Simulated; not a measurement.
# V2Cl4, PBE: a self-consistent calculation at fixed positions

Program: an electronic-structure code (development build), plane waves with its own PAW datasets. The cell is a known structure type with other elements put in, at an estimated volume. It was generated, and needn't be a real material.

## Input

Lengths are in Å, energies in eV and positions fractional. Keys for the starting density, mixing and convergence are left out.

```yaml
crystal:
  lattice:
    - [6.08429101, 0.0, 0.0]
    - [0.0, 6.08429101, 0.0]
    - [0.0, 0.0, 3.9995189]
  atoms:
    - { symbol: V, position: [0.0, 0.0, 0.0], spin: 2.0 }
    - { symbol: V, position: [0.5, 0.5, 0.5], spin: 2.0 }
    - { symbol: Cl, position: [0.304, 0.304, 0.0] }
    - { symbol: Cl, position: [0.696, 0.696, 0.0] }
    - { symbol: Cl, position: [0.804, 0.196, 0.5] }
    - { symbol: Cl, position: [0.196, 0.804, 0.5] }
kpoints:
  mp_grid: { grid: [3, 3, 5], shift: [0.0, 0.0, 0.5] }
magnetization:
  spin_polarized: true
scf:
  occupations: { method: fermi_dirac }
hamiltonian:
  pseudopotentials: { kind: paw }
  xc: pbe
basis:
  ecutwfc: 420
```

## Result

- Free energy: -10149.0527 eV per cell, -1691.5088 eV per atom (its zero depends on the PAW datasets)
- Energy extrapolated to zero smearing: -10149.0447 eV per cell
- Valence electrons: 54
- k-points at the start of the run: 9
- Spin: collinear
- Total spin moment of the cell: about 6.0 μB

Electrons near each atom are the smooth valence density's integral over a sphere (radii in Å: V 1.40, Cl 1.28). The spheres may overlap, only waves up to 11 Å⁻¹ are summed, and the values aren't ionic charges. The spin moments are the program's own, from other spheres that don't overlap.

| Atom | Electrons | Spin moment, μB |
|---|---|---|
| V 1 | 11.67 | 2.57 |
| V 2 | 11.67 | 2.57 |
| Cl 3 | 6.22 | -0.01 |
| Cl 4 | 6.22 | -0.01 |
| Cl 5 | 6.22 | -0.01 |
| Cl 6 | 6.22 | -0.01 |

Long-wave Fourier components of the smooth valence density, as the integral over the cell of the density times exp(-iG·r), in electrons:

| h k l | d, Å | Re | Im |
|---|---|---|---|
| 1 1 0 | 4.302 | 22.2 | 0.00 |
| 1 -1 0 | 4.302 | 22.2 | 0.00 |
| 0 1 1 | 3.342 | 12.4 | 0.00 |
| 0 1 -1 | 3.342 | 12.4 | 0.00 |
| 1 0 1 | 3.342 | 12.4 | 0.00 |
| 1 0 -1 | 3.342 | 12.4 | 0.00 |
| 0 2 0 | 3.042 | 5.81 | 0.00 |
| 2 0 0 | 3.042 | 5.81 | 0.00 |
| 1 1 1 | 2.929 | -12.0 | 0.00 |
| 1 1 -1 | 2.929 | -12.0 | 0.00 |
| 1 -1 1 | 2.929 | 12.0 | 0.00 |
| 1 -1 -1 | 2.929 | 12.0 | 0.00 |
| 1 2 0 | 2.721 | 7.13 | 0.00 |
| 1 -2 0 | 2.721 | -7.13 | 0.00 |

This state isn't known to be the ground state.
